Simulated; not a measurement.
# Se6AuO2, PBEsol: a self-consistent calculation at fixed positions

Program: an electronic-structure code (development build), plane waves with its own PAW datasets. The cell is a known structure type with other elements put in, then strained and with its atoms displaced. It was generated, and needn't be a real material.

## Input

Lengths are in Å, energies in eV and positions fractional. Keys for the starting density, mixing and convergence are left out.

```yaml
crystal:
  lattice:
    - [5.97017, 0.009927, 0.057181]
    - [-1.245133, 5.908599, -0.028732]
    - [-0.018288, -1.257757, 5.88558]
  atoms:
    - { symbol: Se, position: [0.033398, 0.761474, 0.662008] }
    - { symbol: Se, position: [0.904924, 0.279754, 0.354184] }
    - { symbol: Se, position: [0.282419, 0.96171, 0.197758] }
    - { symbol: Se, position: [0.709846, 0.076077, 0.798624] }
    - { symbol: Au, position: [0.97377, 0.026456, 0.0144] }
    - { symbol: O, position: [0.544198, 0.43987, 0.577409] }
    - { symbol: O, position: [0.427491, 0.509522, 0.41941] }
    - { symbol: Se, position: [0.233451, 0.298649, 0.898876] }
    - { symbol: Se, position: [0.789509, 0.664488, 0.113141] }
kpoints:
  mp_grid: { grid: [3, 3, 3], shift: [0.0, 0.5, 0.5] }
magnetization:
  spin_polarized: false
scf:
  occupations: { method: fermi_dirac }
  lower_state_search: "off"
hamiltonian:
  pseudopotentials: { kind: paw }
  xc: pbesol
basis:
  ecutwfc: 420
```

## Result

- Free energy: -46661.2589 eV per cell, -5184.5843 eV per atom (its zero depends on the PAW datasets)
- Energy extrapolated to zero smearing: -46661.1092 eV per cell
- Valence electrons: 127
- k-points at the start of the run: 14
- Spin: not polarised

Electrons near each atom are the smooth valence density's integral over a sphere (radii in Å: Se 1.40, Au 1.40, O 0.95). The spheres may overlap, only waves up to 11 Å⁻¹ are summed, and the values aren't ionic charges.

| Atom | Electrons |
|---|---|
| Se 1 | 14.72 |
| Se 2 | 14.79 |
| Se 3 | 14.87 |
| Se 4 | 15.09 |
| Au 5 | 18.81 |
| O 6 | 5.55 |
| O 7 | 5.54 |
| Se 8 | 14.94 |
| Se 9 | 14.75 |

Long-wave Fourier components of the smooth valence density, as its integral over the cell times exp(-iG·r), in electrons:

| h k l | d, Å | Re | Im |
|---|---|---|---|
| 0 0 1 | 5.882 | 21.6 | -1.50 |
| 1 0 0 | 5.840 | 30.0 | 6.26 |
| 0 1 0 | 5.777 | 18.7 | -8.64 |
| 0 1 -1 | 4.642 | 21.0 | -5.23 |
| 1 -1 0 | 4.614 | 18.7 | -5.59 |
| 1 0 -1 | 4.226 | 12.7 | -0.10 |
| 1 0 1 | 4.067 | 9.28 | -2.02 |
| 1 -1 1 | 3.903 | 16.1 | 4.82 |
| 0 1 1 | 3.744 | 24.4 | 0.45 |
| 1 1 0 | 3.737 | 10.5 | 1.45 |
| 1 1 -1 | 3.413 | 26.4 | -2.86 |
| 1 -1 -1 | 3.408 | 29.1 | 0.28 |
| 1 1 1 | 2.946 | -54.1 | -1.56 |
| 0 0 2 | 2.941 | -4.20 | -1.93 |

This state isn't known to be the ground state.
